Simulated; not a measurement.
# YGe2Al2, a composed functional: a self-consistent calculation at fixed positions

Program: an electronic-structure code (development build), plane waves with its own PAW datasets. The cell is a known structure type with other elements put in, then strained and with its atoms displaced. It was generated, and needn't be a real material.

## Input

Lengths are in Å, energies in eV and positions fractional. Keys for the starting density, mixing and convergence are left out.

```yaml
crystal:
  lattice:
    - [2.091287, 3.617294, 0.011876]
    - [-2.084784, 3.61354, 0.014837]
    - [-0.004998, 0.026037, 6.913055]
  atoms:
    - { symbol: "Y", position: [0.050786, 0.987581, 0.016011] }
    - { symbol: Ge, position: [0.345542, 0.326816, 0.719716] }
    - { symbol: Ge, position: [0.66588, 0.698353, 0.272008] }
    - { symbol: Al, position: [0.333266, 0.314724, 0.383418] }
    - { symbol: Al, position: [0.581882, 0.656711, 0.63897] }
kpoints:
  mp_grid: { grid: [5, 5, 3], shift: [0.5, 0.5, 0.0] }
magnetization:
  spin_polarized: false
scf:
  occupations: { method: fermi_dirac, width: 0.0155 }
  lower_state_search: "off"
hamiltonian:
  pseudopotentials: { kind: paw }
  xc: { exchange: r2scan, correlation: pbe }
basis:
  ecutwfc: 500
```

## Result

- Free energy: -13546.0686 eV per cell, -2709.2137 eV per atom (its zero depends on the PAW datasets)
- Energy extrapolated to zero smearing: -13546.0680 eV per cell
- Valence electrons: 45
- k-points at the start of the run: 38
- Spin: not polarised

Electrons near each atom are the smooth valence density's integral over a sphere (radii in Å: Y 1.40, Ge 1.40, Al 1.40). The spheres may overlap, only waves up to 11 Å⁻¹ are summed, and the values aren't ionic charges.

| Atom | Electrons |
|---|---|
| Y 1 | 8.78 |
| Ge 2 | 13.44 |
| Ge 3 | 13.30 |
| Al 4 | 2.30 |
| Al 5 | 2.37 |

Long-wave Fourier components of the smooth valence density, as its integral over the cell times exp(-iG·r), in electrons:

| h k l | d, Å | Re | Im |
|---|---|---|---|
| 0 0 1 | 6.913 | 1.89 | -0.82 |
| 1 0 0 | 3.619 | -6.83 | -1.93 |
| 1 1 0 | 3.615 | -6.49 | -0.25 |
| 0 1 0 | 3.613 | -3.04 | 1.09 |
| 0 0 2 | 3.457 | -14.1 | -2.26 |
| 1 1 1 | 3.213 | -8.28 | -0.28 |
| 1 0 1 | 3.210 | 23.8 | -2.50 |
| 0 1 1 | 3.209 | 24.9 | -1.19 |
| 1 0 -1 | 3.203 | -8.46 | 0.13 |
| 0 1 -1 | 3.196 | -10.4 | 3.03 |
| 1 1 -1 | 3.194 | 23.1 | -3.70 |
| 1 1 2 | 2.508 | 17.4 | -2.74 |
| 0 1 2 | 2.504 | 5.52 | -0.52 |
| 1 0 2 | 2.503 | 7.74 | -1.85 |

This state isn't known to be the ground state.
